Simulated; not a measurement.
# MnSe2, r2SCANh: a self-consistent calculation at fixed positions

Program: an electronic-structure code (development build), plane waves with its own PAW datasets. The cell is a known structure type with other elements put in, at an estimated volume. It was generated, and needn't be a real material.

## Input

Lengths are in Å, energies in eV and positions fractional. Keys for the starting density, mixing and convergence are left out.

```yaml
crystal:
  lattice:
    - [3.590285, 0.0, 0.0]
    - [-1.795142, 3.109279, 0.0]
    - [0.0, 0.0, 5.779161]
  atoms:
    - { symbol: Mn, position: [0.0, 0.0, 0.0], spin: 4.5 }
    - { symbol: Se, position: [0.3333, 0.6667, 0.249] }
    - { symbol: Se, position: [0.6667, 0.3333, 0.751] }
kpoints:
  mp_grid: { grid: [4, 4, 2], shift: [0, 0, 0] }
magnetization:
  spin_polarized: true
scf:
  occupations: { method: methfessel_paxton, width: 0.0284 }
hamiltonian:
  pseudopotentials: { kind: paw }
  xc: r2scanh
basis:
  ecutwfc: 500
```

## Result

The hybrid ran on the mesh above. Its free energy and density were then corrected to a 6×6×3 mesh, by adding the change that an r2SCAN run showed between the two meshes.

- Free energy: -14860.9330 eV per cell, -4953.6443 eV per atom (its zero depends on the PAW datasets)
- Valence electrons: 47
- k-points at the start of the run: 14
- Spin: collinear
- Total spin moment of the cell: about 3.0 μB

Electrons near each atom are the smooth valence density's integral over a sphere (radii in Å: Mn 1.40, Se 1.40). The spheres may overlap, only waves up to 11 Å⁻¹ are summed, and the values aren't ionic charges. The spin moments are the program's own, from other spheres that don't overlap.

| Atom | Electrons | Spin moment, μB |
|---|---|---|
| Mn 1 | 14.35 | 3.71 |
| Se 2 | 14.99 | -0.30 |
| Se 3 | 14.99 | -0.30 |

Long-wave Fourier components of the smooth valence density, as the integral over the cell of the density times exp(-iG·r), in electrons:

| h k l | d, Å | Re | Im |
|---|---|---|---|
| 0 0 1 | 5.779 | 13.4 | 0.00 |
| 0 1 0 | 3.109 | -0.61 | 0.00 |
| 1 0 0 | 3.109 | -0.61 | 0.00 |
| 1 -1 0 | 3.109 | -0.62 | 0.00 |
| 0 0 2 | 2.890 | -11.1 | 0.00 |
| 0 1 1 | 2.738 | 27.3 | 0.00 |
| 0 1 -1 | 2.738 | -8.09 | 0.00 |
| 1 0 1 | 2.738 | -8.09 | 0.00 |
| 1 0 -1 | 2.738 | 27.3 | 0.00 |
| 1 -1 1 | 2.738 | 27.3 | 0.00 |
| 1 -1 -1 | 2.738 | -8.08 | 0.00 |
| 0 1 2 | 2.117 | 16.3 | 0.00 |
| 0 1 -2 | 2.117 | 15.9 | 0.00 |
| 1 0 2 | 2.117 | 15.9 | 0.00 |

This state isn't known to be the ground state. The atoms' spin moments are those before the correction to the finer mesh.
